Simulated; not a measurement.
# Sr2CuO2Cl2, PBE: a self-consistent calculation at fixed positions

Program: an electronic-structure code (development build), plane waves with its own PAW datasets. The cell is strained, with displaced atoms. It was generated, and needn't be a real material.

## Input

Lengths are in Å, energies in eV and positions fractional. Keys for the starting density, mixing and convergence are left out.

```yaml
crystal:
  lattice:
    - [-0.065181, 4.04301, 0.019848]
    - [3.971937, -0.065181, 0.081616]
    - [1.793042, 1.949922, -7.96978]
  atoms:
    - { symbol: Sr, position: [0.346491, 0.36034, 0.214416] }
    - { symbol: Sr, position: [0.605961, 0.618468, 0.80425] }
    - { symbol: Cu, position: [0.974781, 0.98501, 0.005509] }
    - { symbol: O, position: [0.514206, 0.015474, 0.996396] }
    - { symbol: O, position: [0.980257, 0.509834, 0.995054] }
    - { symbol: Cl, position: [0.18366, 0.189807, 0.641729] }
    - { symbol: Cl, position: [0.833855, 0.811592, 0.368378] }
kpoints:
  mp_grid: { grid: [5, 5, 3], shift: [0.5, 0.5, 0.0] }
magnetization:
  spin_polarized: false
scf:
  occupations: { method: cold, width: 0.0775 }
  lower_state_search: "off"
hamiltonian:
  pseudopotentials: { kind: paw }
  xc: pbe
basis:
  ecutwfc: 420
```

## Result

- Free energy: -17016.6110 eV per cell, -2430.9444 eV per atom (its zero depends on the PAW datasets)
- Energy extrapolated to zero smearing: -17016.6109 eV per cell
- Valence electrons: 65
- k-points at the start of the run: 38
- Spin: not polarised

Electrons near each atom are the smooth valence density's integral over a sphere (radii in Å: Sr 1.40, Cu 1.40, O 0.95, Cl 1.28). The spheres may overlap, only waves up to 11 Å⁻¹ are summed, and the values aren't ionic charges.

| Atom | Electrons |
|---|---|
| Sr 1 | 8.05 |
| Sr 2 | 8.10 |
| Cu 3 | 18.94 |
| O 4 | 5.66 |
| O 5 | 5.67 |
| Cl 6 | 6.24 |
| Cl 7 | 6.24 |

Long-wave Fourier components of the smooth valence density, as the integral over the cell of the density times exp(-iG·r), in electrons:

| h k l | d, Å | Re | Im |
|---|---|---|---|
| 0 0 1 | 8.015 | 26.2 | -0.29 |
| 0 0 2 | 4.008 | 14.7 | 0.74 |
| 1 0 0 | 3.929 | 11.9 | 2.14 |
| 1 0 1 | 3.909 | 8.61 | 1.81 |
| 0 1 0 | 3.889 | 11.1 | 0.76 |
| 0 1 1 | 3.816 | 9.52 | 0.47 |
| 0 1 -1 | 3.250 | 12.4 | 2.28 |
| 1 0 -1 | 3.240 | 12.0 | 5.14 |
| 1 0 2 | 3.207 | 9.25 | 3.32 |
| 0 1 2 | 3.125 | 9.25 | 0.49 |
| 1 -1 0 | 2.879 | 20.9 | 0.45 |
| 1 1 1 | 2.786 | 19.3 | 4.01 |
| 1 -1 1 | 2.728 | 3.46 | -0.23 |
| 1 -1 -1 | 2.691 | 4.13 | 1.15 |

This state isn't known to be the ground state.
